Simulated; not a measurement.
# PrSb, PBE: a self-consistent calculation at fixed positions

Program: an electronic-structure code (development build), plane waves with its own PAW datasets. The cell is a known structure type with other elements put in, then strained and with its atoms displaced. It was generated, and needn't be a real material.

## Input

Lengths are in Å, energies in eV and positions fractional. Keys for the starting density, mixing and convergence are left out.

```yaml
crystal:
  lattice:
    - [0.029502, 3.077496, 3.061236]
    - [3.13528, -0.050609, 3.141348]
    - [3.106449, 3.128777, -0.021778]
  atoms:
    - { symbol: Pr, position: [0.006909, 0.976417, 0.025569] }
    - { symbol: Sb, position: [0.448528, 0.573516, 0.480811] }
kpoints:
  mp_grid: { grid: [5, 5, 5], shift: [0.0, 0.0, 0.5] }
magnetization:
  spin_polarized: false
scf:
  occupations: { method: fermi_dirac }
  lower_state_search: "off"
hamiltonian:
  pseudopotentials: { kind: paw }
  xc: pbe
basis:
  ecutwfc: 420
```

## Result

- Free energy: -13420.2715 eV per cell, -6710.1358 eV per atom (its zero depends on the PAW datasets)
- Energy extrapolated to zero smearing: -13420.0332 eV per cell
- Valence electrons: 28
- k-points at the start of the run: 63
- Spin: not polarised

Electrons near each atom are the smooth valence density's integral over a sphere (radii in Å: Pr 1.40, Sb 1.40). The spheres may overlap, only waves up to 11 Å⁻¹ are summed, and the values aren't ionic charges.

| Atom | Electrons |
|---|---|
| Pr 1 | 10.48 |
| Sb 2 | 13.36 |

Long-wave Fourier components of the smooth valence density, as its integral over the cell times exp(-iG·r), in electrons:

| h k l | d, Å | Re | Im |
|---|---|---|---|
| 0 1 0 | 3.659 | -2.25 | 5.71 |
| 0 0 1 | 3.614 | -3.28 | -2.38 |
| 1 1 1 | 3.581 | -3.27 | -0.21 |
| 1 0 0 | 3.535 | -2.75 | -3.54 |
| 1 0 1 | 3.127 | 14.1 | 2.79 |
| 1 1 0 | 3.111 | 14.9 | -0.67 |
| 0 1 1 | 3.106 | 14.5 | -3.15 |
| 0 1 -1 | 2.242 | 8.69 | -2.65 |
| 1 2 1 | 2.219 | 9.04 | -2.73 |
| 1 1 2 | 2.204 | 9.55 | -0.02 |
| 1 -1 0 | 2.203 | 7.71 | 4.00 |
| 1 0 -1 | 2.177 | 9.36 | 1.66 |
| 2 1 1 | 2.170 | 9.13 | 1.62 |
| 1 -1 1 | 1.904 | -1.36 | -5.03 |

This state isn't known to be the ground state.
